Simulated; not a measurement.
# H2O4In2, a composed functional: a self-consistent calculation at fixed positions

Program: an electronic-structure code (development build), plane waves with its own PAW datasets. The cell is a known structure type with other elements put in, at an estimated volume, with no exact symmetry. It was generated, and needn't be a real material.

## Input

Lengths are in Å, energies in eV and positions fractional. Keys for the starting density, mixing and convergence are left out.

```yaml
crystal:
  lattice:
    - [5.16498789, 0.05712309, -0.00457752]
    - [0.04952157, 4.3751262, 0.01213062]
    - [-0.00284612, 0.00869946, 3.18628138]
  atoms:
    - { symbol: H, position: [0.499549, 0.206202, 0.040686] }
    - { symbol: H, position: [0.028008, 0.753272, 0.489798] }
    - { symbol: O, position: [0.599797, 0.013406, 0.023487] }
    - { symbol: O, position: [0.120904, 0.984318, 0.478939] }
    - { symbol: O, position: [0.35797, 0.475808, 0.996208] }
    - { symbol: O, position: [0.877063, 0.505668, 0.533027] }
    - { symbol: In, position: [0.006675, 0.28266, 0.021649] }
    - { symbol: In, position: [0.495717, 0.756001, 0.521456] }
kpoints:
  mp_grid: { grid: [4, 4, 6], shift: [0.0, 0.5, 0.5] }
magnetization:
  spin_polarized: false
scf:
  occupations: { method: fermi_dirac, width: 0.0332 }
  lower_state_search: "off"
hamiltonian:
  pseudopotentials: { kind: paw }
  xc: { exchange: pbe, correlation: vwn5 }
basis:
  ecutwfc: 420
```

## Result

- Free energy: -13641.0656 eV per cell, -1705.1332 eV per atom (its zero depends on the PAW datasets)
- Energy extrapolated to zero smearing: -13641.0656 eV per cell
- Valence electrons: 52
- k-points at the start of the run: 48
- Spin: not polarised

Electrons near each atom are the smooth valence density's integral over a sphere (radii in Å: H 0.66, O 0.95, In 1.40). The spheres may overlap, only waves up to 11 Å⁻¹ are summed, and the values aren't ionic charges.

| Atom | Electrons |
|---|---|
| H 1 | 1.12 |
| H 2 | 0.85 |
| O 3 | 6.01 |
| O 4 | 5.90 |
| O 5 | 5.86 |
| O 6 | 5.89 |
| In 7 | 12.12 |
| In 8 | 11.90 |

Long-wave Fourier components of the smooth valence density, as the integral over the cell of the density times exp(-iG·r), in electrons:

| h k l | d, Å | Re | Im |
|---|---|---|---|
| 1 0 0 | 5.164 | 0.00 | -1.89 |
| 0 1 0 | 4.374 | -1.42 | -0.33 |
| 1 1 0 | 3.375 | -3.10 | -14.0 |
| 1 -1 0 | 3.301 | -2.84 | 13.7 |
| 0 0 1 | 3.186 | 0.09 | -0.41 |
| 1 0 -1 | 2.714 | 1.17 | 0.19 |
| 1 0 1 | 2.709 | 0.02 | -2.01 |
| 0 1 1 | 2.582 | -3.34 | -17.2 |
| 2 0 0 | 2.582 | 14.8 | -0.19 |
| 0 1 -1 | 2.569 | 0.35 | -13.4 |
| 1 1 1 | 2.321 | -2.04 | 10.2 |
| 1 1 -1 | 2.313 | -3.29 | 10.8 |
| 1 -1 -1 | 2.299 | -1.22 | 9.88 |
| 1 -1 1 | 2.287 | -0.63 | 9.46 |

This state isn't known to be the ground state.
